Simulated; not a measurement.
# Si4Os4Ho2, PBE: a self-consistent calculation at fixed positions

Program: an electronic-structure code (development build), plane waves with its own PAW datasets. The cell is strained, with displaced atoms. It was generated, and needn't be a real material.

## Input

Lengths are in Å, energies in eV and positions fractional. Keys for the starting density, mixing and convergence are left out.

```yaml
crystal:
  lattice:
    - [-2.088354, 6.25839, 4.883947]
    - [4.171017, -0.002092, 0.00025]
    - [2.084169, 2.091832, -4.893031]
  atoms:
    - { symbol: Si, position: [0.226164, 0.460476, 0.422126] }
    - { symbol: Si, position: [0.687236, 0.375228, 0.868225] }
    - { symbol: Si, position: [0.322733, 0.582737, 0.078195] }
    - { symbol: Si, position: [0.814771, 0.598785, 0.58332] }
    - { symbol: Os, position: [0.373744, 0.204002, 0.899833] }
    - { symbol: Os, position: [0.896726, 0.326973, 0.342393] }
    - { symbol: Os, position: [0.134861, 0.728111, 0.579888] }
    - { symbol: Os, position: [0.630125, 0.772483, 0.112499] }
    - { symbol: Ho, position: [0.988293, 0.967069, 0.025838] }
    - { symbol: Ho, position: [0.503301, 0.963471, 0.563259] }
kpoints:
  mp_grid: { grid: [3, 5, 4], shift: [0.0, 0.0, 0.5] }
magnetization:
  spin_polarized: false
scf:
  occupations: { method: fermi_dirac }
  lower_state_search: "off"
hamiltonian:
  pseudopotentials: { kind: paw }
  xc: pbe
basis:
  ecutwfc: 420
```

## Result

- Free energy: -70716.5640 eV per cell, -7071.6564 eV per atom (its zero depends on the PAW datasets)
- Energy extrapolated to zero smearing: -70715.8600 eV per cell
- Valence electrons: 122
- k-points at the start of the run: 30
- Spin: not polarised

Electrons near each atom are the smooth valence density's integral over a sphere (radii in Å: Si 1.40, Os 1.40, Ho 1.40). The spheres may overlap, only waves up to 11 Å⁻¹ are summed, and the values aren't ionic charges.

| Atom | Electrons |
|---|---|
| Si 1 | 4.49 |
| Si 2 | 4.08 |
| Si 3 | 4.10 |
| Si 4 | 3.95 |
| Os 5 | 15.01 |
| Os 6 | 14.92 |
| Os 7 | 15.16 |
| Os 8 | 14.95 |
| Ho 9 | 19.07 |
| Ho 10 | 19.11 |

Long-wave Fourier components of the smooth valence density, as its integral over the cell times exp(-iG·r), in electrons:

| h k l | d, Å | Re | Im |
|---|---|---|---|
| 1 0 0 | 7.674 | 0.08 | -0.22 |
| 0 0 1 | 5.145 | 2.53 | -0.69 |
| 1 0 -1 | 4.891 | -14.2 | 18.1 |
| 1 0 1 | 3.843 | 20.2 | -7.97 |
| 2 0 0 | 3.837 | 26.4 | 2.28 |
| 0 1 0 | 3.837 | 22.4 | 8.61 |
| 1 -1 -1 | 3.837 | 31.4 | 2.43 |
| 1 -1 0 | 3.667 | -6.83 | -0.54 |
| 0 1 1 | 3.664 | 9.11 | 2.48 |
| 2 0 -1 | 3.540 | -1.25 | 6.19 |
| 2 -1 -1 | 3.238 | 3.30 | -4.95 |
| 1 1 0 | 3.236 | -8.28 | -1.46 |
| 2 -1 0 | 2.952 | -4.47 | -2.81 |
| 1 1 1 | 2.949 | -3.94 | -1.00 |

This state isn't known to be the ground state.
